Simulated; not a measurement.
# Ba2Mn2F8, revPBE +U: a self-consistent calculation at fixed positions

Program: an electronic-structure code (development build), plane waves with its own PAW datasets. The cell is disordered. It was generated, and needn't be a real material.

## Input

Lengths are in Å, energies in eV and positions fractional. Keys for the starting density, mixing and convergence are left out.

```yaml
crystal:
  lattice:
    - [5.864254, 0.229175, -0.070532]
    - [0.839699, 6.904885, -0.082344]
    - [0.087651, 0.092274, 4.875253]
  atoms:
    - { symbol: Ba, position: [0.237308, 0.672898, 0.067406] }
    - { symbol: Ba, position: [0.025559, 0.184027, 0.77811] }
    - { symbol: Mn, position: [0.49154, 0.368242, 0.589775] }
    - { symbol: Mn, position: [0.695942, 0.834108, 0.69128] }
    - { symbol: F, position: [0.243595, 0.050562, 0.271973] }
    - { symbol: F, position: [0.63996, 0.064915, 0.032824] }
    - { symbol: F, position: [0.019157, 0.614971, 0.56912] }
    - { symbol: F, position: [0.314906, 0.857773, 0.560793] }
    - { symbol: F, position: [0.840415, 0.911504, 0.269905] }
    - { symbol: F, position: [0.96092, 0.423696, 0.308256] }
    - { symbol: F, position: [0.671305, 0.469239, 0.209526] }
    - { symbol: F, position: [0.540779, 0.069728, 0.374693] }
kpoints:
  mp_grid: { grid: [3, 3, 4], shift: [0.0, 0.0, 0.5] }
magnetization:
  spin_polarized: false
scf:
  occupations: { method: methfessel_paxton, width: 0.0107 }
  lower_state_search: "off"
hamiltonian:
  pseudopotentials: { kind: paw }
  xc: revpbe
  hubbard:
    projectors: all-electron-ortho-atomic
    sites: [{ species: Mn, l: d, u_eff: 4.77 }]
basis:
  ecutwfc: 420
```

## Result

- Free energy: -26179.5596 eV per cell, -2181.6300 eV per atom (its zero depends on the PAW datasets)
- Energy extrapolated to zero smearing: -26179.5597 eV per cell
- Valence electrons: 106
- k-points at the start of the run: 18
- Spin: not polarised

Electrons near each atom are the smooth valence density's integral over a sphere (radii in Å: Ba 1.40, Mn 1.40, F 0.96). The spheres may overlap, only waves up to 11 Å⁻¹ are summed, and the values aren't ionic charges.

| Atom | Electrons |
|---|---|
| Ba 1 | 7.34 |
| Ba 2 | 7.31 |
| Mn 3 | 13.85 |
| Mn 4 | 13.75 |
| F 5 | 6.65 |
| F 6 | 6.63 |
| F 7 | 6.66 |
| F 8 | 6.68 |
| F 9 | 6.65 |
| F 10 | 6.66 |
| F 11 | 6.64 |
| F 12 | 6.60 |

Eigenvalues of the Hubbard occupation matrices (for one spin):

- Mn 3 3d: 0.01 0.03 0.97 0.97 0.98
- Mn 4 3d: 0.04 0.05 0.73 0.97 0.99

Long-wave Fourier components of the smooth valence density, as its integral over the cell times exp(-iG·r), in electrons:

| h k l | d, Å | Re | Im |
|---|---|---|---|
| 0 1 0 | 6.867 | 8.18 | 2.73 |
| 1 0 0 | 5.794 | -9.59 | 9.77 |
| 0 0 1 | 4.877 | -21.1 | -3.83 |
| 1 1 0 | 4.824 | -7.86 | 9.86 |
| 1 -1 0 | 4.117 | -4.81 | -3.86 |
| 0 1 1 | 3.991 | -2.68 | -2.44 |
| 0 1 -1 | 3.961 | 10.7 | 0.07 |
| 1 0 1 | 3.741 | 5.14 | -2.65 |
| 1 0 -1 | 3.721 | 7.17 | 7.61 |
| 1 1 1 | 3.447 | 1.21 | -4.68 |
| 0 2 0 | 3.433 | 11.4 | 14.0 |
| 1 1 -1 | 3.412 | 12.3 | -0.70 |
| 1 2 0 | 3.185 | -16.4 | -6.22 |
| 1 -1 -1 | 3.147 | 9.08 | 0.39 |

This state isn't known to be the ground state.
